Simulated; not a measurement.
# Ir2KSb9, r2SCAN: a self-consistent calculation at fixed positions

Program: an electronic-structure code (development build), plane waves with its own PAW datasets. The cell is a known structure type with other elements put in, at an estimated volume. It was generated, and needn't be a real material.

## Input

Lengths are in Å, energies in eV and positions fractional. Keys for the starting density, mixing and convergence are left out.

```yaml
crystal:
  lattice:
    - [4.530202, 7.846538, 0.0]
    - [-4.530202, 7.846538, 0.0]
    - [0.0, 0.0, 4.368738]
  atoms:
    - { symbol: Ir, position: [0.6667, 0.6666, 0.0] }
    - { symbol: Ir, position: [0.3334, 0.3333, 0.0] }
    - { symbol: K, position: [0.0, 0.0, 0.0] }
    - { symbol: Sb, position: [0.41409, 0.79296, 0.5] }
    - { symbol: Sb, position: [0.20704, 0.20705, 0.5] }
    - { symbol: Sb, position: [0.79295, 0.41409, 0.5] }
    - { symbol: Sb, position: [0.58591, 0.20704, 0.5] }
    - { symbol: Sb, position: [0.79296, 0.79295, 0.5] }
    - { symbol: Sb, position: [0.20705, 0.58591, 0.5] }
    - { symbol: Sb, position: [0.0, 0.5, 0.0] }
    - { symbol: Sb, position: [0.5, 0.5, 0.0] }
    - { symbol: Sb, position: [0.5, 0.0, 0.0] }
kpoints:
  mp_grid: { grid: [3, 3, 4], shift: [0.0, 0.0, 0.5] }
magnetization:
  spin_polarized: false
scf:
  occupations: { method: fermi_dirac, width: 0.0112 }
  lower_state_search: "off"
hamiltonian:
  pseudopotentials: { kind: paw }
  xc: r2scan
basis:
  ecutwfc: 500
```

## Result

- Free energy: -83928.3689 eV per cell, -6994.0307 eV per atom (its zero depends on the PAW datasets)
- Energy extrapolated to zero smearing: -83928.3661 eV per cell
- Valence electrons: 178
- k-points at the start of the run: 8
- Spin: not polarised

Electrons near each atom are the smooth valence density's integral over a sphere (radii in Å: Ir 1.40, K 1.40, Sb 1.40). The spheres may overlap, only waves up to 11 Å⁻¹ are summed, and the values aren't ionic charges.

| Atom | Electrons |
|---|---|
| Ir 1 | 16.13 |
| Ir 2 | 16.13 |
| K 3 | 7.80 |
| Sb 4 | 13.03 |
| Sb 5 | 13.03 |
| Sb 6 | 13.03 |
| Sb 7 | 13.03 |
| Sb 8 | 13.03 |
| Sb 9 | 13.03 |
| Sb 10 | 13.21 |
| Sb 11 | 13.22 |
| Sb 12 | 13.21 |

Long-wave Fourier components of the smooth valence density, as its integral over the cell times exp(-iG·r), in electrons:

| h k l | d, Å | Re | Im |
|---|---|---|---|
| 0 1 0 | 7.846 | -30.2 | 0.00 |
| 1 0 0 | 7.846 | -30.2 | 0.00 |
| 1 1 0 | 7.846 | -30.2 | 0.00 |
| 1 -1 0 | 4.530 | 11.3 | -0.02 |
| 2 1 0 | 4.530 | 11.3 | -0.01 |
| 1 2 0 | 4.530 | 11.3 | 0.01 |
| 0 0 1 | 4.369 | -1.24 | 0.00 |
| 0 2 0 | 3.923 | -0.85 | -0.01 |
| 2 0 0 | 3.923 | -0.85 | 0.01 |
| 2 2 0 | 3.923 | -0.86 | 0.00 |
| 1 0 1 | 3.817 | -9.91 | 0.00 |
| 1 0 -1 | 3.817 | -9.91 | 0.00 |
| 0 1 1 | 3.817 | -9.91 | 0.00 |
| 0 1 -1 | 3.817 | -9.91 | 0.00 |

This state isn't known to be the ground state.
